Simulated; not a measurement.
# Sb4Ni2S8, r2SCAN: a self-consistent calculation at fixed positions

Program: an electronic-structure code (development build), plane waves with its own PAW datasets. The cell is a known structure type with other elements put in, then strained and with its atoms displaced. It was generated, and needn't be a real material.

## Input

Lengths are in Å, energies in eV and positions fractional. Keys for the starting density, mixing and convergence are left out.

```yaml
crystal:
  lattice:
    - [-0.115347, 5.343604, 5.274454]
    - [5.147698, -0.007247, 5.166355]
    - [5.218299, 5.306105, -0.077849]
  atoms:
    - { symbol: Sb, position: [0.620931, 0.64091, 0.615022] }
    - { symbol: Sb, position: [0.126639, 0.629051, 0.623414] }
    - { symbol: Sb, position: [0.626735, 0.626134, 0.122817] }
    - { symbol: Sb, position: [0.625528, 0.126805, 0.626892] }
    - { symbol: Ni, position: [0.992306, 0.005035, 0.002281] }
    - { symbol: Ni, position: [0.251196, 0.251853, 0.247506] }
    - { symbol: S, position: [0.377063, 0.387562, 0.376068] }
    - { symbol: S, position: [0.399196, 0.856684, 0.872496] }
    - { symbol: S, position: [0.378839, 0.378928, 0.851981] }
    - { symbol: S, position: [0.864744, 0.407815, 0.860804] }
    - { symbol: S, position: [0.843452, 0.386787, 0.38869] }
    - { symbol: S, position: [0.85856, 0.879955, 0.868937] }
    - { symbol: S, position: [0.39722, 0.850249, 0.3753] }
    - { symbol: S, position: [0.860894, 0.863456, 0.407438] }
kpoints:
  mp_grid: { grid: [3, 3, 3], shift: [0.0, 0.5, 0.0] }
magnetization:
  spin_polarized: false
scf:
  occupations: { method: fermi_dirac, width: 0.0673 }
  lower_state_search: "off"
hamiltonian:
  pseudopotentials: { kind: paw }
  xc: r2scan
basis:
  ecutwfc: 500
```

## Result

- Free energy: -44932.5608 eV per cell, -3209.4686 eV per atom (its zero depends on the PAW datasets)
- Energy extrapolated to zero smearing: -44932.4342 eV per cell
- Valence electrons: 144
- k-points at the start of the run: 14
- Spin: not polarised

Electrons near each atom are the smooth valence density's integral over a sphere (radii in Å: Sb 1.40, Ni 1.38, S 1.32). The spheres may overlap, only waves up to 11 Å⁻¹ are summed, and the values aren't ionic charges.

| Atom | Electrons |
|---|---|
| Sb 1 | 13.23 |
| Sb 2 | 13.13 |
| Sb 3 | 13.17 |
| Sb 4 | 13.17 |
| Ni 5 | 17.26 |
| Ni 6 | 17.30 |
| S 7 | 5.42 |
| S 8 | 5.44 |
| S 9 | 5.43 |
| S 10 | 5.45 |
| S 11 | 5.45 |
| S 12 | 5.45 |
| S 13 | 5.49 |
| S 14 | 5.49 |

Long-wave Fourier components of the smooth valence density, as its integral over the cell times exp(-iG·r), in electrons:

| h k l | d, Å | Re | Im |
|---|---|---|---|
| 1 0 0 | 6.193 | -4.48 | 4.65 |
| 0 0 1 | 6.135 | -3.46 | 2.74 |
| 0 1 0 | 6.024 | -2.75 | 4.18 |
| 1 1 1 | 6.013 | -3.21 | -2.47 |
| 1 0 1 | 5.328 | 0.14 | 0.50 |
| 1 1 0 | 5.257 | -1.11 | 0.65 |
| 0 1 1 | 5.238 | 0.17 | -0.77 |
| 1 0 -1 | 3.778 | 30.1 | -0.45 |
| 2 1 1 | 3.752 | 30.0 | -0.20 |
| 1 -1 0 | 3.751 | 30.1 | 3.10 |
| 0 1 -1 | 3.732 | 29.9 | -2.48 |
| 1 1 2 | 3.720 | 30.0 | -1.32 |
| 1 2 1 | 3.647 | 29.7 | 1.40 |
| 2 0 1 | 3.227 | 25.9 | 28.3 |

This state isn't known to be the ground state.
